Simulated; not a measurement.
# Be5Co5, a composed functional: a self-consistent calculation at fixed positions

Program: an electronic-structure code (development build), plane waves with its own PAW datasets. The cell is a stack of two films. It was generated, and needn't be a real material.

## Input

Lengths are in Å, energies in eV and positions fractional. Keys for the starting density, mixing and convergence are left out.

```yaml
crystal:
  lattice:
    - [2.570098, -0.019375, -0.045589]
    - [0.023388, -3.282942, 0.056355]
    - [-0.204681, -0.209608, 11.4069]
  atoms:
    - { symbol: Be, position: [0.359737, 0.933581, 0.11982] }
    - { symbol: Be, position: [0.297997, 0.852387, 0.318416] }
    - { symbol: Be, position: [0.27945, 0.926802, 0.516051] }
    - { symbol: Be, position: [0.253758, 0.85504, 0.690172] }
    - { symbol: Co, position: [0.807724, 0.423145, 0.053456] }
    - { symbol: Co, position: [0.840687, 0.384872, 0.227895] }
    - { symbol: Co, position: [0.823812, 0.383655, 0.428662] }
    - { symbol: Co, position: [0.838922, 0.388811, 0.605978] }
    - { symbol: Be, position: [0.952185, 0.859418, 0.862992] }
    - { symbol: Co, position: [0.41135, 0.347712, 0.871585] }
kpoints:
  mp_grid: { grid: [7, 6, 2], shift: [0.5, 0.0, 0.0] }
magnetization:
  spin_polarized: false
scf:
  occupations: { method: fermi_dirac }
  lower_state_search: "off"
hamiltonian:
  pseudopotentials: { kind: paw }
  xc: { exchange: r2scan, correlation: pbe }
basis:
  ecutwfc: 500
```

## Result

- Free energy: -26117.1720 eV per cell, -2611.7172 eV per atom (its zero depends on the PAW datasets)
- Energy extrapolated to zero smearing: -26116.9918 eV per cell
- Valence electrons: 95
- k-points at the start of the run: 44
- Spin: not polarised

Electrons near each atom are the smooth valence density's integral over a sphere (radii in Å: Be 1.31, Co 1.39). The spheres may overlap, only waves up to 11 Å⁻¹ are summed, and the values aren't ionic charges.

| Atom | Electrons |
|---|---|
| Be 1 | 2.42 |
| Be 2 | 2.30 |
| Be 3 | 2.62 |
| Be 4 | 2.27 |
| Co 5 | 17.43 |
| Co 6 | 17.45 |
| Co 7 | 17.42 |
| Co 8 | 17.36 |
| Be 9 | 2.64 |
| Co 10 | 17.12 |

Long-wave Fourier components of the smooth valence density, as its integral over the cell times exp(-iG·r), in electrons:

| h k l | d, Å | Re | Im |
|---|---|---|---|
| 0 0 1 | 11.396 | 0.71 | -6.50 |
| 0 0 2 | 5.698 | 9.22 | -1.54 |
| 0 0 3 | 3.799 | -6.67 | 9.27 |
| 0 1 0 | 3.281 | -46.3 | -40.6 |
| 0 1 1 | 3.183 | -2.73 | 6.02 |
| 0 1 -1 | 3.123 | 0.61 | -6.04 |
| 0 1 2 | 2.889 | -4.49 | 0.34 |
| 0 0 4 | 2.849 | -13.4 | -0.71 |
| 0 1 -2 | 2.800 | -9.93 | -7.53 |
| 1 0 0 | 2.569 | 11.8 | 33.2 |
| 0 1 3 | 2.528 | 8.75 | 2.67 |
| 1 0 -1 | 2.525 | -27.0 | 3.32 |
| 1 0 1 | 2.487 | 4.34 | -21.3 |
| 0 1 -3 | 2.440 | -6.57 | 9.11 |

This state isn't known to be the ground state.
